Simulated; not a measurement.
# Si6Rh4Li6, r2SCAN: a self-consistent calculation at fixed positions

Program: an electronic-structure code (development build), plane waves with its own PAW datasets. The cell is a known structure type with other elements put in, then strained and with its atoms displaced. It was generated, and needn't be a real material.

## Input

Lengths are in Å, energies in eV and positions fractional. Keys for the starting density, mixing and convergence are left out.

```yaml
crystal:
  lattice:
    - [5.699339, 0.011171, -0.013672]
    - [0.011171, 5.748138, -0.010184]
    - [-0.013918, -0.010368, 5.844451]
  atoms:
    - { symbol: Si, position: [0.256628, 0.247051, 0.248453] }
    - { symbol: Si, position: [0.266344, 0.242275, 0.733054] }
    - { symbol: Si, position: [0.761699, 0.73176, 0.697672] }
    - { symbol: Si, position: [0.732947, 0.759315, 0.225196] }
    - { symbol: Rh, position: [0.030502, 0.02742, 0.012436] }
    - { symbol: Rh, position: [0.531493, 0.030176, 0.49524] }
    - { symbol: Rh, position: [0.504284, 0.531985, 0.033796] }
    - { symbol: Rh, position: [0.961594, 0.491928, 0.535516] }
    - { symbol: Li, position: [0.952705, 0.013131, 0.497216] }
    - { symbol: Li, position: [0.489395, 0.954085, 0.02143] }
    - { symbol: Li, position: [0.547183, 0.509743, 0.521563] }
    - { symbol: Li, position: [0.957693, 0.493974, 0.000153] }
    - { symbol: Si, position: [0.22785, 0.744026, 0.251665] }
    - { symbol: Si, position: [0.765866, 0.236788, 0.740551] }
    - { symbol: Li, position: [0.743163, 0.254483, 0.255086] }
    - { symbol: Li, position: [0.22646, 0.761209, 0.752927] }
kpoints:
  mp_grid: { grid: [3, 3, 3], shift: [0.0, 0.5, 0.5] }
magnetization:
  spin_polarized: false
scf:
  occupations: { method: fermi_dirac }
  lower_state_search: "off"
hamiltonian:
  pseudopotentials: { kind: paw }
  xc: r2scan
basis:
  ecutwfc: 500
```

## Result

- Free energy: -30731.3415 eV per cell, -1920.7088 eV per atom (its zero depends on the PAW datasets)
- Energy extrapolated to zero smearing: -30731.2612 eV per cell
- Valence electrons: 110
- k-points at the start of the run: 14
- Spin: not polarised

Electrons near each atom are the smooth valence density's integral over a sphere (radii in Å: Si 1.40, Rh 1.40, Li 1.40). The spheres may overlap, only waves up to 11 Å⁻¹ are summed, and the values aren't ionic charges.

| Atom | Electrons |
|---|---|
| Si 1 | 3.66 |
| Si 2 | 3.55 |
| Si 3 | 4.22 |
| Si 4 | 3.92 |
| Rh 5 | 16.71 |
| Rh 6 | 16.82 |
| Rh 7 | 16.74 |
| Rh 8 | 17.00 |
| Li 9 | 3.66 |
| Li 10 | 3.55 |
| Li 11 | 3.70 |
| Li 12 | 3.39 |
| Si 13 | 3.56 |
| Si 14 | 3.98 |
| Li 15 | 3.56 |
| Li 16 | 3.20 |

Long-wave Fourier components of the smooth valence density, as its integral over the cell times exp(-iG·r), in electrons:

| h k l | d, Å | Re | Im |
|---|---|---|---|
| 0 0 1 | 5.844 | -0.99 | -1.64 |
| 0 1 0 | 5.748 | -0.01 | -2.58 |
| 1 0 0 | 5.699 | -0.07 | 6.13 |
| 0 1 -1 | 4.105 | 0.06 | 6.24 |
| 0 1 1 | 4.091 | 0.28 | 2.08 |
| 1 0 -1 | 4.090 | 0.58 | -14.8 |
| 1 0 1 | 4.071 | 0.08 | -3.52 |
| 1 1 0 | 4.055 | 0.91 | -7.82 |
| 1 -1 0 | 4.039 | -0.62 | -1.03 |
| 1 1 -1 | 3.341 | 36.3 | -4.11 |
| 1 -1 -1 | 3.324 | 36.2 | 8.84 |
| 1 1 1 | 3.322 | 36.3 | -13.9 |
| 1 -1 1 | 3.321 | 39.3 | -1.42 |
| 0 0 2 | 2.922 | 37.9 | -12.2 |

This state isn't known to be the ground state.
